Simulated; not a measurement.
# Tl2, a composed functional: a self-consistent calculation at fixed positions

Program: an electronic-structure code (development build), plane waves with its own PAW datasets. The system is an isolated atom, molecule or cluster in a periodic box.

## Input

Lengths are in Å, energies in eV and positions fractional. Keys for the starting density, mixing and convergence are left out.

```yaml
crystal:
  lattice:
    - [9.354376, 0.0, 0.0]
    - [0.0, 11.698173, 0.0]
    - [0.0, 0.0, 11.121068]
  atoms:
    - { symbol: Tl, position: [0.207776, 0.717461, 0.192799] }
    - { symbol: Tl, position: [0.180395, 0.706285, 0.421711] }
kpoints:
  mp_grid: { grid: [1, 1, 1], shift: [0.0, 0.0, 0.0] }
magnetization:
  spin_polarized: false
scf:
  occupations: { method: cold, width: 0.0121 }
  lower_state_search: "off"
hamiltonian:
  pseudopotentials: { kind: paw }
  xc: { exchange: slater, correlation: lda }
basis:
  ecutwfc: 420
```

## Result

- Free energy: -22288.5980 eV per cell, -11144.2990 eV per atom (its zero depends on the PAW datasets)
- Energy extrapolated to zero smearing: -22288.5954 eV per cell
- Valence electrons: 26
- k-points at the start of the run: 1
- Spin: not polarised

Electrons near each atom are the smooth valence density's integral over a sphere (radii in Å: Tl 1.40). The spheres may overlap, only waves up to 11 Å⁻¹ are summed, and the values aren't ionic charges.

| Atom | Electrons |
|---|---|
| Tl 1 | 11.27 |
| Tl 2 | 11.27 |

Long-wave Fourier components of the smooth valence density, as its integral over the cell times exp(-iG·r), in electrons:

| h k l | d, Å | Re | Im |
|---|---|---|---|
| 0 1 0 | 11.698 | -5.84 | 23.9 |
| 0 0 1 | 11.121 | -6.57 | -17.5 |
| 1 0 0 | 9.354 | 8.22 | -22.4 |
| 0 1 1 | 8.060 | 18.1 | -2.18 |
| 0 1 -1 | 8.060 | -14.2 | -9.69 |
| 1 1 0 | 7.306 | 18.8 | 12.6 |
| 1 -1 0 | 7.306 | -22.6 | -2.54 |
| 1 0 1 | 7.159 | -18.4 | 0.15 |
| 1 0 -1 | 7.159 | 12.1 | 10.4 |
| 1 1 1 | 6.106 | 4.12 | -17.5 |
| 1 1 -1 | 6.106 | -11.9 | 8.49 |
| 1 -1 1 | 6.106 | 4.20 | 16.6 |
| 1 -1 -1 | 6.106 | 7.12 | -14.0 |
| 0 2 0 | 5.849 | -18.8 | -9.79 |

This state isn't known to be the ground state.
